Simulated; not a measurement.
# Ge2Pb2P4, r2SCAN: a self-consistent calculation at fixed positions

Program: an electronic-structure code (development build), plane waves with its own PAW datasets. The cell is a known structure type with other elements put in, at an estimated volume. It was generated, and needn't be a real material.

## Input

Lengths are in Å, energies in eV and positions fractional. Keys for the starting density, mixing and convergence are left out.

```yaml
crystal:
  lattice:
    - [0.0, 5.967935, 0.0]
    - [5.967935, 0.0, 0.0]
    - [2.983968, 2.983968, -5.59819]
  atoms:
    - { symbol: Ge, position: [0.5, 0.5, 0.0] }
    - { symbol: Ge, position: [0.25, 0.75, 0.5] }
    - { symbol: Pb, position: [0.0, 0.0, 0.0] }
    - { symbol: Pb, position: [0.75, 0.25, 0.5] }
    - { symbol: P, position: [0.375, 0.4089, 0.75] }
    - { symbol: P, position: [0.5911, 0.125, 0.25] }
    - { symbol: P, position: [0.875, 0.8411, 0.75] }
    - { symbol: P, position: [0.1589, 0.625, 0.25] }
kpoints:
  mp_grid: { grid: [4, 4, 3], shift: [0.5, 0.5, 0.5] }
magnetization:
  spin_polarized: false
scf:
  occupations: { method: gaussian, width: 0.0367 }
  lower_state_search: "off"
hamiltonian:
  pseudopotentials: { kind: paw }
  xc: r2scan
basis:
  ecutwfc: 500
```

## Result

- Free energy: -35481.7181 eV per cell, -4435.2148 eV per atom (its zero depends on the PAW datasets)
- Energy extrapolated to zero smearing: -35481.7153 eV per cell
- Valence electrons: 76
- k-points at the start of the run: 16
- Spin: not polarised

Electrons near each atom are the smooth valence density's integral over a sphere (radii in Å: Ge 1.40, Pb 1.40, P 1.39). The spheres may overlap, only waves up to 11 Å⁻¹ are summed, and the values aren't ionic charges.

| Atom | Electrons |
|---|---|
| Ge 1 | 13.02 |
| Ge 2 | 13.02 |
| Pb 3 | 12.15 |
| Pb 4 | 12.15 |
| P 5 | 4.54 |
| P 6 | 4.54 |
| P 7 | 4.54 |
| P 8 | 4.54 |

Long-wave Fourier components of the smooth valence density, as its integral over the cell times exp(-iG·r), in electrons:

| h k l | d, Å | Re | Im |
|---|---|---|---|
| 0 1 0 | 5.266 | -2.09 | 2.09 |
| 0 1 1 | 5.266 | -2.09 | -2.09 |
| 1 0 0 | 5.266 | -2.09 | -2.09 |
| 1 0 1 | 5.266 | -2.09 | 2.09 |
| 1 1 2 | 3.370 | 37.1 | -8.83 |
| 1 1 0 | 3.370 | 37.1 | 8.83 |
| 1 -1 1 | 3.370 | 37.1 | 8.83 |
| 1 -1 -1 | 3.370 | 37.1 | -8.83 |
| 0 1 2 | 3.164 | -1.34 | 1.34 |
| 1 0 2 | 3.164 | -1.34 | -1.34 |
| 0 1 -1 | 3.164 | -1.33 | -1.34 |
| 1 0 -1 | 3.164 | -1.34 | 1.33 |
| 0 2 1 | 2.984 | 27.5 | 0.01 |
| 2 0 1 | 2.984 | 27.5 | 0.01 |

This state isn't known to be the ground state.
